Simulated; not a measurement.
# Sb6Sn2, LDA with spin-orbit coupling: a self-consistent calculation at fixed positions

Program: an electronic-structure code (development build), plane waves with its own PAW datasets. The cell is a known structure type with other elements put in, at an estimated volume. It was generated, and needn't be a real material.

## Input

Lengths are in Å, energies in eV and positions fractional. Keys for the starting density, mixing and convergence are left out.

```yaml
crystal:
  lattice:
    - [4.12109, 2.379313, 3.914346]
    - [-4.12109, 2.379313, 3.914346]
    - [0.0, -4.758626, 3.914346]
  atoms:
    - { symbol: Sb, position: [0.7967, 0.255, 0.7967] }
    - { symbol: Sb, position: [0.7967, 0.7967, 0.255] }
    - { symbol: Sb, position: [0.255, 0.7967, 0.7967] }
    - { symbol: Sb, position: [0.2033, 0.745, 0.2033] }
    - { symbol: Sb, position: [0.745, 0.2033, 0.2033] }
    - { symbol: Sb, position: [0.2033, 0.2033, 0.745] }
    - { symbol: Sn, position: [0.2576, 0.2576, 0.2576] }
    - { symbol: Sn, position: [0.7424, 0.7424, 0.7424] }
kpoints:
  mp_grid: { grid: [3, 3, 3], shift: [0.5, 0.5, 0.5] }
magnetization:
  noncollinear: true
  spin_orbit: true
scf:
  occupations: { method: fermi_dirac }
hamiltonian:
  pseudopotentials: { kind: paw_fr }
  xc: lda
basis:
  ecutwfc: 420
```

## Result

- Free energy: -49788.4293 eV per cell, -6223.5537 eV per atom (its zero depends on the PAW datasets)
- Energy extrapolated to zero smearing: -49788.3918 eV per cell
- Valence electrons: 118
- k-points at the start of the run: 6
- Spin: spinor wavefunctions, with every site's spin moment under 0.01 μB

Electrons near each atom are the smooth valence density's integral over a sphere (radii in Å: Sb 1.40, Sn 1.40). The spheres may overlap, only waves up to 11 Å⁻¹ are summed, and the values aren't ionic charges.

| Atom | Electrons |
|---|---|
| Sb 1 | 13.42 |
| Sb 2 | 13.42 |
| Sb 3 | 13.42 |
| Sb 4 | 13.42 |
| Sb 5 | 13.42 |
| Sb 6 | 13.42 |
| Sn 7 | 12.19 |
| Sn 8 | 12.19 |

Long-wave Fourier components of the smooth valence density, as its integral over the cell times exp(-iG·r), in electrons:

| h k l | d, Å | Re | Im |
|---|---|---|---|
| 0 1 0 | 6.099 | 12.9 | 0.00 |
| 1 0 0 | 6.099 | 12.9 | 0.00 |
| 0 0 1 | 6.099 | 12.9 | 0.00 |
| 1 1 0 | 4.535 | 3.34 | 0.00 |
| 0 1 1 | 4.535 | 3.34 | 0.00 |
| 1 0 1 | 4.535 | 3.34 | 0.00 |
| 0 1 -1 | 4.121 | -0.20 | 0.00 |
| 1 0 -1 | 4.121 | -0.20 | 0.00 |
| 1 -1 0 | 4.121 | -0.20 | 0.00 |
| 1 1 1 | 3.914 | 39.8 | 0.00 |
| 1 1 -1 | 3.415 | -12.5 | 0.00 |
| 1 -1 1 | 3.415 | -12.5 | 0.00 |
| 1 -1 -1 | 3.415 | -12.5 | 0.00 |
| 0 2 0 | 3.050 | -64.5 | 0.00 |

This state isn't known to be the ground state.
